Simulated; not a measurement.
# O6PtNa2H6, a composed functional: a self-consistent calculation at fixed positions

Program: an electronic-structure code (development build), plane waves with its own PAW datasets. The cell matches entry 1524013 of the Crystallography Open Database, at 0.973 times its volume per atom.

## Input

Lengths are in Å, energies in eV and positions fractional. Keys for the starting density, mixing and convergence are left out.

```yaml
crystal:
  lattice:
    - [2.889431, 5.004637, 0.0]
    - [-2.889431, 5.004637, 0.0]
    - [0.0, 0.0, 4.712483]
  atoms:
    - { symbol: O, position: [0.296, 0.727, 0.256] }
    - { symbol: O, position: [0.977, 0.296, 0.256] }
    - { symbol: O, position: [0.727, 0.977, 0.256] }
    - { symbol: O, position: [0.704, 0.273, 0.744] }
    - { symbol: O, position: [0.023, 0.704, 0.744] }
    - { symbol: O, position: [0.273, 0.023, 0.744] }
    - { symbol: Pt, position: [0.0, 0.0, 0.0] }
    - { symbol: Na, position: [0.3333, 0.3334, 0.0] }
    - { symbol: Na, position: [0.6667, 0.6666, 0.0] }
    - { symbol: H, position: [0.346, 0.803, 0.404] }
    - { symbol: H, position: [0.851, 0.346, 0.404] }
    - { symbol: H, position: [0.803, 0.851, 0.404] }
    - { symbol: H, position: [0.654, 0.197, 0.596] }
    - { symbol: H, position: [0.149, 0.654, 0.596] }
    - { symbol: H, position: [0.197, 0.149, 0.596] }
kpoints:
  mp_grid: { grid: [4, 4, 4], shift: [0.0, 0.0, 0.5] }
magnetization:
  spin_polarized: false
scf:
  occupations: { method: fermi_dirac }
  lower_state_search: "off"
hamiltonian:
  pseudopotentials: { kind: paw }
  xc: { exchange: rpw86, correlation: lyp }
basis:
  ecutwfc: 420
```

## Result

- Free energy: -19120.9001 eV per cell, -1274.7267 eV per atom (its zero depends on the PAW datasets)
- Energy extrapolated to zero smearing: -19120.9001 eV per cell
- Valence electrons: 78
- k-points at the start of the run: 32
- Spin: not polarised

Electrons near each atom are the smooth valence density's integral over a sphere (radii in Å: O 0.95, Pt 1.40, Na 1.40, H 0.66). The spheres may overlap, only waves up to 11 Å⁻¹ are summed, and the values aren't ionic charges.

| Atom | Electrons |
|---|---|
| O 1 | 5.87 |
| O 2 | 5.87 |
| O 3 | 5.87 |
| O 4 | 5.87 |
| O 5 | 5.87 |
| O 6 | 5.87 |
| Pt 7 | 17.22 |
| Na 8 | 8.43 |
| Na 9 | 8.43 |
| H 10 | 1.13 |
| H 11 | 1.13 |
| H 12 | 1.13 |
| H 13 | 1.13 |
| H 14 | 1.13 |
| H 15 | 1.13 |

Long-wave Fourier components of the smooth valence density, as its integral over the cell times exp(-iG·r), in electrons:

| h k l | d, Å | Re | Im |
|---|---|---|---|
| 0 1 0 | 5.005 | 13.3 | 0.00 |
| 1 0 0 | 5.005 | 13.4 | 0.00 |
| 1 1 0 | 5.005 | 13.3 | 0.00 |
| 0 0 1 | 4.713 | 24.9 | 0.00 |
| 0 1 1 | 3.431 | 6.49 | 0.00 |
| 0 1 -1 | 3.431 | 1.86 | 0.00 |
| 1 0 1 | 3.431 | 6.50 | 0.00 |
| 1 0 -1 | 3.431 | 1.86 | 0.00 |
| 1 1 1 | 3.431 | 1.86 | 0.00 |
| 1 1 -1 | 3.431 | 6.50 | 0.00 |
| 1 -1 0 | 2.889 | 10.6 | 0.00 |
| 1 2 0 | 2.889 | 10.6 | 0.00 |
| 2 1 0 | 2.889 | 10.6 | 0.00 |
| 0 2 0 | 2.502 | -5.09 | 0.00 |

This state isn't known to be the ground state.
